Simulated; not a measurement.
# Pd2Pb4, a composed functional: a self-consistent calculation at fixed positions

Program: an electronic-structure code (development build), plane waves with its own PAW datasets. The cell is strained, with displaced atoms. It was generated, and needn't be a real material.

## Input

Lengths are in Å, energies in eV and positions fractional. Keys for the starting density, mixing and convergence are left out.

```yaml
crystal:
  lattice:
    - [-3.532507, 3.54251, 3.000271]
    - [3.541146, -3.537444, 3.004468]
    - [3.522087, 3.527023, -2.99432]
  atoms:
    - { symbol: Pd, position: [0.23384, 0.229682, 0.99039] }
    - { symbol: Pd, position: [0.734119, 0.738039, 0.009939] }
    - { symbol: Pb, position: [0.652379, 0.154117, 0.813183] }
    - { symbol: Pb, position: [0.151909, 0.319791, 0.491663] }
    - { symbol: Pb, position: [0.333026, 0.838216, 0.168702] }
    - { symbol: Pb, position: [0.830072, 0.655231, 0.498155] }
kpoints:
  mp_grid: { grid: [2, 2, 2], shift: [0, 0, 0] }
magnetization:
  spin_polarized: false
scf:
  occupations: { method: fermi_dirac }
hamiltonian:
  pseudopotentials: { kind: paw }
  xc:
    exchange: pbe
    correlation: pbe
    exx: { coeff: 0.219, omega: 0.275 }
basis:
  ecutwfc: 420
```

## Result

The hybrid ran on the mesh above. Its free energy and density were then corrected to a 4×4×4 mesh, by adding the change that a PBE run showed between the two meshes.

- Free energy: -61589.9361 eV per cell, -10264.9893 eV per atom (its zero depends on the PAW datasets)
- Valence electrons: 92
- k-points at the start of the run: 8
- Spin: not polarised

Electrons near each atom are the smooth valence density's integral over a sphere (radii in Å: Pd 1.40, Pb 1.40). The spheres may overlap, only waves up to 11 Å⁻¹ are summed, and the values aren't ionic charges.

| Atom | Electrons |
|---|---|
| Pd 1 | 17.23 |
| Pd 2 | 17.23 |
| Pb 3 | 11.94 |
| Pb 4 | 11.95 |
| Pb 5 | 11.95 |
| Pb 6 | 11.95 |

Long-wave Fourier components of the smooth valence density, as the integral over the cell of the density times exp(-iG·r), in electrons:

| h k l | d, Å | Re | Im |
|---|---|---|---|
| 1 -1 0 | 5.004 | 19.2 | -0.72 |
| 0 0 1 | 4.989 | 18.4 | -0.19 |
| 0 1 0 | 4.581 | 1.89 | -0.45 |
| 1 0 0 | 4.580 | -0.11 | 0.12 |
| 0 1 -1 | 4.573 | -1.06 | 0.74 |
| 1 0 -1 | 4.568 | -1.61 | -0.56 |
| 1 -1 1 | 3.535 | 10.6 | -0.74 |
| 1 -1 -1 | 3.532 | 10.2 | 0.72 |
| 1 1 -1 | 3.002 | 6.91 | -2.99 |
| 1 -2 0 | 2.801 | -20.3 | 1.29 |
| 2 -1 0 | 2.800 | 20.6 | 0.92 |
| 1 -2 1 | 2.799 | 20.5 | -0.55 |
| 1 0 1 | 2.798 | -19.8 | -1.94 |
| 0 1 1 | 2.797 | 22.1 | 2.03 |

This state isn't known to be the ground state.
